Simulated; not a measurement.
# Re2Ga2Si2, a composed functional: a self-consistent calculation at fixed positions

Program: an electronic-structure code (development build), plane waves with its own PAW datasets. The cell is strained, with displaced atoms. It was generated, and needn't be a real material.

## Input

Lengths are in Å, energies in eV and positions fractional. Keys for the starting density, mixing and convergence are left out.

```yaml
crystal:
  lattice:
    - [3.340801, 0.023753, 0.048279]
    - [0.023753, 3.209007, 0.006662]
    - [0.121732, 0.016799, 8.354756]
  atoms:
    - { symbol: Re, position: [0.801081, 0.703607, 0.772542] }
    - { symbol: Re, position: [0.31302, 0.199411, 0.278743] }
    - { symbol: Ga, position: [0.210367, 0.293747, 0.92692] }
    - { symbol: Ga, position: [0.686852, 0.752374, 0.076056] }
    - { symbol: Si, position: [0.737341, 0.74523, 0.410207] }
    - { symbol: Si, position: [0.303087, 0.284347, 0.572033] }
kpoints:
  mp_grid: { grid: [5, 6, 2], shift: [0.0, 0.5, 0.0] }
magnetization:
  spin_polarized: false
scf:
  occupations: { method: cold, width: 0.0805 }
  lower_state_search: "off"
hamiltonian:
  pseudopotentials: { kind: paw }
  xc: { exchange: slater, correlation: lda }
basis:
  ecutwfc: 420
```

## Result

- Free energy: -29846.0202 eV per cell, -4974.3367 eV per atom (its zero depends on the PAW datasets)
- Energy extrapolated to zero smearing: -29846.0192 eV per cell
- Valence electrons: 64
- k-points at the start of the run: 30
- Spin: not polarised

Electrons near each atom are the smooth valence density's integral over a sphere (radii in Å: Re 1.40, Ga 1.40, Si 1.40). The spheres may overlap, only waves up to 11 Å⁻¹ are summed, and the values aren't ionic charges.

| Atom | Electrons |
|---|---|
| Re 1 | 13.68 |
| Re 2 | 13.89 |
| Ga 3 | 12.65 |
| Ga 4 | 12.46 |
| Si 5 | 3.83 |
| Si 6 | 3.50 |

Long-wave Fourier components of the smooth valence density, as its integral over the cell times exp(-iG·r), in electrons:

| h k l | d, Å | Re | Im |
|---|---|---|---|
| 0 0 1 | 8.352 | 15.5 | -0.43 |
| 0 0 2 | 4.176 | -5.92 | 6.99 |
| 1 0 0 | 3.340 | -2.61 | -0.12 |
| 0 1 0 | 3.209 | -2.52 | 0.41 |
| 1 0 1 | 3.132 | -6.57 | 10.8 |
| 1 0 -1 | 3.070 | 6.97 | -6.39 |
| 0 1 1 | 2.999 | -9.12 | -3.42 |
| 0 1 -1 | 2.991 | 3.73 | 9.00 |
| 0 0 3 | 2.784 | 3.62 | -0.53 |
| 1 0 2 | 2.646 | 11.8 | 3.19 |
| 1 0 -2 | 2.572 | -12.4 | -4.91 |
| 0 1 2 | 2.549 | 11.0 | -1.95 |
| 0 1 -2 | 2.540 | -14.0 | 1.23 |
| 1 1 0 | 2.331 | -27.4 | -1.92 |

This state isn't known to be the ground state.
